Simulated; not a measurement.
# Zr3Cd2, a composed functional: a self-consistent calculation at fixed positions

Program: an electronic-structure code (development build), plane waves with its own PAW datasets. The cell matches entry 2106134 of the Crystallography Open Database, at 1.009 times its volume per atom.

## Input

Lengths are in Å, energies in eV and positions fractional. Keys for the starting density, mixing and convergence are left out.

```yaml
crystal:
  lattice:
    - [7.88438367, 0.0, 0.0]
    - [0.0, 6.54022666, 0.0]
    - [0.0, 0.0, 5.31644192]
  atoms:
    - { symbol: Zr, position: [0.5, 0.0, 0.0] }
    - { symbol: Cd, position: [0.5, 0.5, 0.5] }
    - { symbol: Zr, position: [0.0, 0.0, 0.5] }
    - { symbol: Cd, position: [0.5, 0.0, 0.5] }
    - { symbol: Zr, position: [0.0, 0.0, 0.0] }
kpoints:
  mp_grid: { grid: [3, 3, 4], shift: [0.0, 0.0, 0.5] }
magnetization:
  spin_polarized: false
scf:
  occupations: { method: fermi_dirac }
  lower_state_search: "off"
hamiltonian:
  pseudopotentials: { kind: paw }
  xc: { exchange: r2scan, correlation: pbe }
basis:
  ecutwfc: 500
```

## Result

- Free energy: -29107.3920 eV per cell, -5821.4784 eV per atom (its zero depends on the PAW datasets)
- Energy extrapolated to zero smearing: -29107.2570 eV per cell
- Valence electrons: 76
- k-points at the start of the run: 8
- Spin: not polarised

Electrons near each atom are the smooth valence density's integral over a sphere (radii in Å: Zr 1.40, Cd 1.40). The spheres may overlap, only waves up to 11 Å⁻¹ are summed, and the values aren't ionic charges.

| Atom | Electrons |
|---|---|
| Zr 1 | 9.78 |
| Cd 2 | 18.49 |
| Zr 3 | 10.01 |
| Cd 4 | 18.85 |
| Zr 5 | 9.98 |

Long-wave Fourier components of the smooth valence density, as its integral over the cell times exp(-iG·r), in electrons:

| h k l | d, Å | Re | Im |
|---|---|---|---|
| 1 0 0 | 7.884 | -26.8 | 0.00 |
| 0 1 0 | 6.540 | 30.3 | 0.00 |
| 0 0 1 | 5.316 | -25.6 | 0.00 |
| 1 1 0 | 5.034 | 9.01 | 0.00 |
| 1 -1 0 | 5.034 | 9.01 | 0.00 |
| 1 0 1 | 4.408 | 24.8 | 0.00 |
| 1 0 -1 | 4.408 | 24.8 | 0.00 |
| 0 1 1 | 4.125 | 7.73 | 0.00 |
| 0 1 -1 | 4.125 | 7.73 | 0.00 |
| 2 0 0 | 3.942 | 53.5 | 0.00 |
| 1 1 1 | 3.655 | -6.98 | 0.00 |
| 1 1 -1 | 3.655 | -6.98 | 0.00 |
| 1 -1 1 | 3.655 | -6.98 | 0.00 |
| 1 -1 -1 | 3.655 | -6.98 | 0.00 |

This state isn't known to be the ground state.
